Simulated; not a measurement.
# Si2H2Sr, PBE: a self-consistent calculation at fixed positions

Program: an electronic-structure code (development build), plane waves with its own PAW datasets. The cell is a known structure type with other elements put in, at an estimated volume. It was generated, and needn't be a real material.

## Input

Lengths are in Å, energies in eV and positions fractional. Keys for the starting density, mixing and convergence are left out.

```yaml
crystal:
  lattice:
    - [2.176817, 3.770355, 0.0]
    - [-2.176817, 3.770355, 0.0]
    - [0.0, 0.0, 4.65668]
  atoms:
    - { symbol: Si, position: [0.3333, 0.3334, 0.4656] }
    - { symbol: Si, position: [0.6667, 0.6666, 0.5344] }
    - { symbol: H, position: [0.3333, 0.3334, 0.1067] }
    - { symbol: H, position: [0.6667, 0.6666, 0.8933] }
    - { symbol: Sr, position: [0.0, 0.0, 0.0] }
kpoints:
  mp_grid: { grid: [5, 5, 4], shift: [0.0, 0.0, 0.5] }
magnetization:
  spin_polarized: false
scf:
  occupations: { method: fermi_dirac }
  lower_state_search: "off"
hamiltonian:
  pseudopotentials: { kind: paw }
  xc: pbe
basis:
  ecutwfc: 420
```

## Result

- Free energy: -4848.1557 eV per cell, -969.6311 eV per atom (its zero depends on the PAW datasets)
- Energy extrapolated to zero smearing: -4848.1288 eV per cell
- Valence electrons: 20
- k-points at the start of the run: 30
- Spin: not polarised

Electrons near each atom are the smooth valence density's integral over a sphere (radii in Å: Si 1.40, H 0.66, Sr 1.40). The spheres may overlap, only waves up to 11 Å⁻¹ are summed, and the values aren't ionic charges.

| Atom | Electrons |
|---|---|
| Si 1 | 3.37 |
| Si 2 | 3.37 |
| H 3 | 0.67 |
| H 4 | 0.67 |
| Sr 5 | 8.07 |

Long-wave Fourier components of the smooth valence density, as its integral over the cell times exp(-iG·r), in electrons:

| h k l | d, Å | Re | Im |
|---|---|---|---|
| 0 0 1 | 4.657 | 3.51 | 0.00 |
| 0 1 0 | 3.770 | 3.26 | 0.00 |
| 1 0 0 | 3.770 | 3.26 | 0.00 |
| 1 1 0 | 3.770 | 3.26 | 0.00 |
| 0 1 1 | 2.930 | 3.86 | 0.00 |
| 0 1 -1 | 2.930 | 5.90 | 0.00 |
| 1 0 1 | 2.930 | 3.86 | 0.00 |
| 1 0 -1 | 2.930 | 5.90 | 0.00 |
| 1 1 1 | 2.930 | 5.90 | 0.00 |
| 1 1 -1 | 2.930 | 3.86 | 0.00 |
| 0 0 2 | 2.328 | 4.10 | 0.00 |
| 1 2 0 | 2.177 | 4.17 | 0.00 |
| 1 -1 0 | 2.177 | 4.17 | 0.00 |
| 2 1 0 | 2.177 | 4.17 | 0.00 |

This state isn't known to be the ground state.
